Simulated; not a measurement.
# Tl2IO4Lu, PBE: a self-consistent calculation at fixed positions

Program: an electronic-structure code (development build), plane waves with its own PAW datasets. The cell is a known structure type with other elements put in, then strained and with its atoms displaced. It was generated, and needn't be a real material.

## Input

Lengths are in Å, energies in eV and positions fractional. Keys for the starting density, mixing and convergence are left out.

```yaml
crystal:
  lattice:
    - [3.896234, -0.02915, 0.033328]
    - [-0.02915, 3.857684, 0.05198]
    - [0.082164, 0.128148, 9.425775]
  atoms:
    - { symbol: Tl, position: [0.513867, 0.503647, 0.741731] }
    - { symbol: Tl, position: [0.493595, 0.474581, 0.25853] }
    - { symbol: I, position: [0.978911, 0.995967, 0.503115] }
    - { symbol: O, position: [0.5146, 0.014015, 0.864156] }
    - { symbol: O, position: [0.008468, 0.500411, 0.855233] }
    - { symbol: O, position: [0.485566, 0.005087, 0.145332] }
    - { symbol: O, position: [0.999743, 0.487242, 0.132418] }
    - { symbol: Lu, position: [0.998869, 0.99707, 0.997111] }
kpoints:
  mp_grid: { grid: [5, 5, 2], shift: [0.0, 0.0, 0.5] }
magnetization:
  spin_polarized: false
scf:
  occupations: { method: fermi_dirac }
  lower_state_search: "off"
hamiltonian:
  pseudopotentials: { kind: paw }
  xc: pbe
basis:
  ecutwfc: 420
```

## Result

- Free energy: -47403.2543 eV per cell, -5925.4068 eV per atom (its zero depends on the PAW datasets)
- Energy extrapolated to zero smearing: -47403.2117 eV per cell
- Valence electrons: 92
- k-points at the start of the run: 25
- Spin: not polarised

Electrons near each atom are the smooth valence density's integral over a sphere (radii in Å: Tl 1.40, I 1.40, O 0.95, Lu 1.40). The spheres may overlap, only waves up to 11 Å⁻¹ are summed, and the values aren't ionic charges.

| Atom | Electrons |
|---|---|
| Tl 1 | 11.25 |
| Tl 2 | 11.25 |
| I 3 | 15.04 |
| O 4 | 5.64 |
| O 5 | 5.62 |
| O 6 | 5.61 |
| O 7 | 5.62 |
| Lu 8 | 22.95 |

Long-wave Fourier components of the smooth valence density, as its integral over the cell times exp(-iG·r), in electrons:

| h k l | d, Å | Re | Im |
|---|---|---|---|
| 0 0 1 | 9.422 | 21.5 | 0.81 |
| 0 0 2 | 4.711 | 11.1 | 0.24 |
| 1 0 0 | 3.895 | 14.6 | 1.91 |
| 0 1 0 | 3.856 | 14.6 | -1.50 |
| 1 0 1 | 3.623 | 6.85 | -0.57 |
| 0 1 1 | 3.603 | 6.48 | -0.50 |
| 1 0 -1 | 3.578 | 9.93 | -2.55 |
| 0 1 -1 | 3.535 | 9.60 | -0.56 |
| 0 0 3 | 3.141 | -6.69 | 1.38 |
| 1 0 2 | 3.028 | 41.0 | 1.19 |
| 0 1 2 | 3.025 | 41.0 | 2.06 |
| 1 0 -2 | 2.977 | 41.2 | 1.29 |
| 0 1 -2 | 2.945 | 40.0 | 1.13 |
| 1 -1 0 | 2.762 | 21.2 | -0.28 |

This state isn't known to be the ground state.
